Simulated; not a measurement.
# Bi2YIO4, r2SCAN: a self-consistent calculation at fixed positions

Program: an electronic-structure code (development build), plane waves with its own PAW datasets. The cell is a slab in vacuum. It was generated, and needn't be a real material.

## Input

Lengths are in Å, energies in eV and positions fractional. Keys for the starting density, mixing and convergence are left out.

```yaml
crystal:
  lattice:
    - [3.906979, 0.0, 0.0]
    - [-0.237386, -9.511035, 0.0]
    - [0.0, 0.0, 19.59426386]
  atoms:
    - { symbol: Bi, position: [0.427119, 0.772458, 0.54787994] }
    - { symbol: Bi, position: [0.380482, 0.275266, 0.54943756] }
    - { symbol: "Y", position: [0.952073, 0.002628, 0.45717479] }
    - { symbol: I, position: [0.958311, 0.49429, 0.4630683] }
    - { symbol: O, position: [0.475845, 0.83394, 0.46061563] }
    - { symbol: O, position: [0.990522, 0.872618, 0.54671558] }
    - { symbol: O, position: [0.431226, 0.148403, 0.43380043] }
    - { symbol: O, position: [0.927763, 0.17388, 0.56619958] }
kpoints:
  mp_grid: { grid: [5, 2, 1], shift: [0.5, 0.0, 0.0] }
magnetization:
  spin_polarized: false
scf:
  occupations: { method: methfessel_paxton, width: 0.01 }
  lower_state_search: "off"
hamiltonian:
  pseudopotentials: { kind: paw }
  xc: r2scan
efield:
  axis: 3
  dipole_correction: true
basis:
  ecutwfc: 500
```

## Result

- Free energy: -38484.6667 eV per cell, -4810.5833 eV per atom (its zero depends on the PAW datasets)
- Energy extrapolated to zero smearing: -38484.6667 eV per cell
- Valence electrons: 82
- k-points at the start of the run: 6
- Spin: not polarised

Electrons near each atom are the smooth valence density's integral over a sphere (radii in Å: Bi 1.40, Y 1.40, I 1.40, O 0.95). The spheres may overlap, only waves up to 11 Å⁻¹ are summed, and the values aren't ionic charges.

| Atom | Electrons |
|---|---|
| Bi 1 | 13.32 |
| Bi 2 | 12.69 |
| Y 3 | 8.76 |
| I 4 | 15.08 |
| O 5 | 5.83 |
| O 6 | 5.80 |
| O 7 | 5.52 |
| O 8 | 5.65 |

Long-wave Fourier components of the smooth valence density, as the integral over the cell of the density times exp(-iG·r), in electrons:

| h k l | d, Å | Re | Im |
|---|---|---|---|
| 0 0 1 | 19.594 | -77.2 | 2.34 |
| 0 0 2 | 9.797 | 63.8 | -3.99 |
| 0 1 0 | 9.511 | 6.85 | -1.44 |
| 0 1 1 | 8.556 | -6.01 | 2.11 |
| 0 1 -1 | 8.556 | -6.19 | -0.46 |
| 0 1 2 | 6.824 | 3.85 | -1.62 |
| 0 1 -2 | 6.824 | 4.23 | 3.29 |
| 0 0 3 | 6.531 | -44.7 | 4.48 |
| 0 1 3 | 5.384 | -0.85 | 0.44 |
| 0 1 -3 | 5.384 | -1.42 | -6.40 |
| 0 0 4 | 4.899 | 23.7 | -3.73 |
| 0 2 0 | 4.755 | -7.78 | 7.62 |
| 0 2 1 | 4.621 | 4.30 | -18.9 |
| 0 2 -1 | 4.621 | 9.34 | 3.50 |

This state isn't known to be the ground state.
